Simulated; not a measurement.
# Pt4I2Cd2CrN, r2SCAN: a self-consistent calculation at fixed positions

Program: an electronic-structure code (development build), plane waves with its own PAW datasets. The cell is a stack of two films. It was generated, and needn't be a real material.

## Input

Lengths are in Å, energies in eV and positions fractional. Keys for the starting density, mixing and convergence are left out.

```yaml
crystal:
  lattice:
    - [3.744857, -0.020943, 0.016419]
    - [-0.017508, 2.976148, 0.060499]
    - [0.074822, 0.329775, 16.951694]
  atoms:
    - { symbol: Pt, position: [0.395312, 0.278286, 0.385622] }
    - { symbol: Pt, position: [0.440097, 0.311801, 0.83378] }
    - { symbol: Pt, position: [0.445275, 0.290762, 0.173653] }
    - { symbol: Pt, position: [0.408278, 0.332961, 0.628513] }
    - { symbol: I, position: [0.954811, 0.796081, 0.289939] }
    - { symbol: I, position: [0.967471, 0.761999, 0.734059] }
    - { symbol: Cd, position: [0.956398, 0.850943, 0.062941] }
    - { symbol: Cd, position: [0.960013, 0.816224, 0.510715] }
    - { symbol: Cr, position: [0.881021, 0.395849, 0.950664] }
    - { symbol: "N", position: [0.376004, 0.427451, 0.958362] }
kpoints:
  mp_grid: { grid: [5, 6, 1], shift: [0.5, 0.0, 0.0] }
magnetization:
  spin_polarized: true
scf:
  occupations: { method: fermi_dirac }
hamiltonian:
  pseudopotentials: { kind: paw }
  xc: r2scan
basis:
  ecutwfc: 500
```

## Result

- Free energy: -85501.3227 eV per cell, -8550.1323 eV per atom (its zero depends on the PAW datasets)
- Energy extrapolated to zero smearing: -85501.2400 eV per cell
- Valence electrons: 165
- k-points at the start of the run: 16
- Spin: collinear
- Total spin moment of the cell: about 2.1 μB

Electrons near each atom are the smooth valence density's integral over a sphere (radii in Å: Pt 1.40, I 1.40, Cd 1.40, Cr 1.40, N 1.02). The spheres may overlap, only waves up to 11 Å⁻¹ are summed, and the values aren't ionic charges. The spin moments are the program's own, from other spheres that don't overlap.

| Atom | Electrons | Spin moment, μB |
|---|---|---|
| Pt 1 | 16.89 | -0.01 |
| Pt 2 | 16.99 | -0.07 |
| Pt 3 | 16.81 | 0.00 |
| Pt 4 | 16.85 | -0.04 |
| I 5 | 15.10 | -0.01 |
| I 6 | 15.14 | -0.05 |
| Cd 7 | 18.89 | 0.02 |
| Cd 8 | 18.58 | 0.00 |
| Cr 9 | 14.05 | 2.10 |
| N 10 | 4.82 | -0.45 |

Long-wave Fourier components of the smooth valence density, as its integral over the cell times exp(-iG·r), in electrons:

| h k l | d, Å | Re | Im |
|---|---|---|---|
| 0 0 1 | 16.941 | 2.13 | 0.38 |
| 0 0 2 | 8.470 | 1.22 | -0.84 |
| 0 0 3 | 5.647 | 3.22 | -3.55 |
| 0 0 4 | 4.235 | 0.54 | -6.00 |
| 1 0 0 | 3.745 | 12.1 | -5.97 |
| 1 0 1 | 3.663 | 3.84 | 6.47 |
| 1 0 -1 | 3.649 | 2.32 | 12.6 |
| 1 0 2 | 3.437 | 19.7 | 2.96 |
| 1 0 -2 | 3.413 | 18.0 | 14.2 |
| 0 0 5 | 3.388 | -1.42 | 5.53 |
| 1 0 3 | 3.134 | 11.2 | -6.11 |
| 1 0 -3 | 3.108 | 15.1 | 10.8 |
| 0 1 0 | 2.974 | -7.60 | -5.18 |
| 0 1 1 | 2.950 | -3.06 | -19.1 |

This state isn't known to be the ground state.
